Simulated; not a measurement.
# Cu6S8, a composed functional: a self-consistent calculation at fixed positions

Program: an electronic-structure code (development build), plane waves with its own PAW datasets. The cell is a known structure type with other elements put in, at an estimated volume. It was generated, and needn't be a real material.

## Input

Lengths are in Å, energies in eV and positions fractional. Keys for the starting density, mixing and convergence are left out.

```yaml
crystal:
  lattice:
    - [3.66200313, 6.34276182, 0.0]
    - [-3.66200313, 6.34276182, 0.0]
    - [0.0, -4.22850788, 6.00066011]
  atoms:
    - { symbol: Cu, position: [0.5, 0.5, 0.0] }
    - { symbol: Cu, position: [0.0, 0.5, 0.0] }
    - { symbol: Cu, position: [0.5, 0.0, 0.0] }
    - { symbol: Cu, position: [0.5, 0.5, 0.5] }
    - { symbol: S, position: [0.2549, 0.2549, 0.7647] }
    - { symbol: S, position: [0.7451, 0.7451, 0.2353] }
    - { symbol: Cu, position: [0.125, 0.125, 0.375] }
    - { symbol: Cu, position: [0.875, 0.875, 0.625] }
    - { symbol: S, position: [0.2549, 0.7353, 0.2451] }
    - { symbol: S, position: [0.2549, 0.2549, 0.2451] }
    - { symbol: S, position: [0.7353, 0.2549, 0.2451] }
    - { symbol: S, position: [0.7451, 0.2647, 0.7549] }
    - { symbol: S, position: [0.2647, 0.7451, 0.7549] }
    - { symbol: S, position: [0.7451, 0.7451, 0.7549] }
kpoints:
  mp_grid: { grid: [3, 3, 3], shift: [0.0, 0.0, 0.0] }
magnetization:
  spin_polarized: false
scf:
  occupations: { method: fermi_dirac }
  lower_state_search: "off"
hamiltonian:
  pseudopotentials: { kind: paw }
  xc: { exchange: slater, correlation: pbe }
basis:
  ecutwfc: 420
```

## Result

- Free energy: -45961.8600 eV per cell, -3282.9900 eV per atom (its zero depends on the PAW datasets)
- Energy extrapolated to zero smearing: -45961.6241 eV per cell
- Valence electrons: 162
- k-points at the start of the run: 6
- Spin: not polarised

Electrons near each atom are the smooth valence density's integral over a sphere (radii in Å: Cu 1.40, S 1.32). The spheres may overlap, only waves up to 11 Å⁻¹ are summed, and the values aren't ionic charges.

| Atom | Electrons |
|---|---|
| Cu 1 | 18.29 |
| Cu 2 | 18.29 |
| Cu 3 | 18.29 |
| Cu 4 | 18.28 |
| S 5 | 5.06 |
| S 6 | 5.06 |
| Cu 7 | 18.58 |
| Cu 8 | 18.58 |
| S 9 | 5.06 |
| S 10 | 5.06 |
| S 11 | 5.06 |
| S 12 | 5.06 |
| S 13 | 5.06 |
| S 14 | 5.06 |

Long-wave Fourier components of the smooth valence density, as its integral over the cell times exp(-iG·r), in electrons:

| h k l | d, Å | Re | Im |
|---|---|---|---|
| 0 0 1 | 6.001 | 12.0 | 0.00 |
| 0 1 0 | 5.982 | -12.0 | 0.00 |
| 1 1 -1 | 5.982 | -12.0 | 0.00 |
| 1 0 0 | 5.982 | -12.0 | 0.00 |
| 0 1 1 | 3.670 | -31.3 | 0.00 |
| 1 0 1 | 3.670 | -31.3 | 0.00 |
| 1 1 -2 | 3.670 | -31.3 | 0.00 |
| 1 2 -1 | 3.662 | 31.3 | 0.00 |
| 1 -1 0 | 3.662 | 31.3 | 0.00 |
| 2 1 -1 | 3.662 | 31.3 | 0.00 |
| 0 1 -2 | 3.131 | -49.9 | 0.00 |
| 1 1 1 | 3.131 | -49.9 | 0.00 |
| 1 0 -2 | 3.131 | -49.9 | 0.00 |
| 1 2 0 | 3.126 | -49.9 | 0.00 |

This state isn't known to be the ground state.
